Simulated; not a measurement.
# K2F2, PBE: a self-consistent calculation at fixed positions

Program: an electronic-structure code (development build), plane waves with its own PAW datasets. The cell is strained, with displaced atoms. It was generated, and needn't be a real material.

## Input

Lengths are in Å, energies in eV and positions fractional. Keys for the starting density, mixing and convergence are left out.

```yaml
crystal:
  lattice:
    - [-2.716379, 5.444747, 2.79999]
    - [2.66263, 0.038319, 2.669603]
    - [2.666876, 2.680586, 0.034073]
  atoms:
    - { symbol: K, position: [0.025547, 0.014711, 0.013595] }
    - { symbol: K, position: [0.48551, 0.497952, 0.009004] }
    - { symbol: F, position: [0.259455, 0.779332, 0.507314] }
    - { symbol: F, position: [0.755148, 0.211521, 0.521983] }
kpoints:
  mp_grid: { grid: [3, 6, 6], shift: [0.0, 0.5, 0.0] }
magnetization:
  spin_polarized: false
scf:
  occupations: { method: fermi_dirac }
  lower_state_search: "off"
hamiltonian:
  pseudopotentials: { kind: paw }
  xc: pbe
basis:
  ecutwfc: 420
```

## Result

- Free energy: -4697.4769 eV per cell, -1174.3692 eV per atom (its zero depends on the PAW datasets)
- Energy extrapolated to zero smearing: -4697.4769 eV per cell
- Valence electrons: 32
- k-points at the start of the run: 54
- Spin: not polarised

Electrons near each atom are the smooth valence density's integral over a sphere (radii in Å: K 1.40, F 0.96). The spheres may overlap, only waves up to 11 Å⁻¹ are summed, and the values aren't ionic charges.

| Atom | Electrons |
|---|---|
| K 1 | 7.87 |
| K 2 | 7.88 |
| F 3 | 6.70 |
| F 4 | 6.67 |

Long-wave Fourier components of the smooth valence density, as its integral over the cell times exp(-iG·r), in electrons:

| h k l | d, Å | Re | Im |
|---|---|---|---|
| 1 0 0 | 6.318 | -0.26 | -1.85 |
| 0 1 1 | 3.225 | -2.02 | -0.59 |
| 1 0 1 | 3.207 | -0.53 | -1.44 |
| 0 1 0 | 3.197 | 2.43 | -0.49 |
| 2 0 0 | 3.159 | -1.19 | 0.34 |
| 1 1 1 | 3.117 | -0.96 | -0.27 |
| 0 0 1 | 3.065 | -0.92 | 0.30 |
| 1 -1 0 | 3.059 | -0.73 | 0.88 |
| 2 0 1 | 2.691 | 19.0 | -3.14 |
| 1 1 0 | 2.684 | 19.1 | -0.84 |
| 1 -1 -1 | 2.678 | 19.4 | 0.87 |
| 2 1 1 | 2.502 | 1.40 | -2.88 |
| 1 0 -1 | 2.456 | 0.61 | -0.89 |
| 2 -1 0 | 2.454 | -1.83 | -1.40 |

This state isn't known to be the ground state.
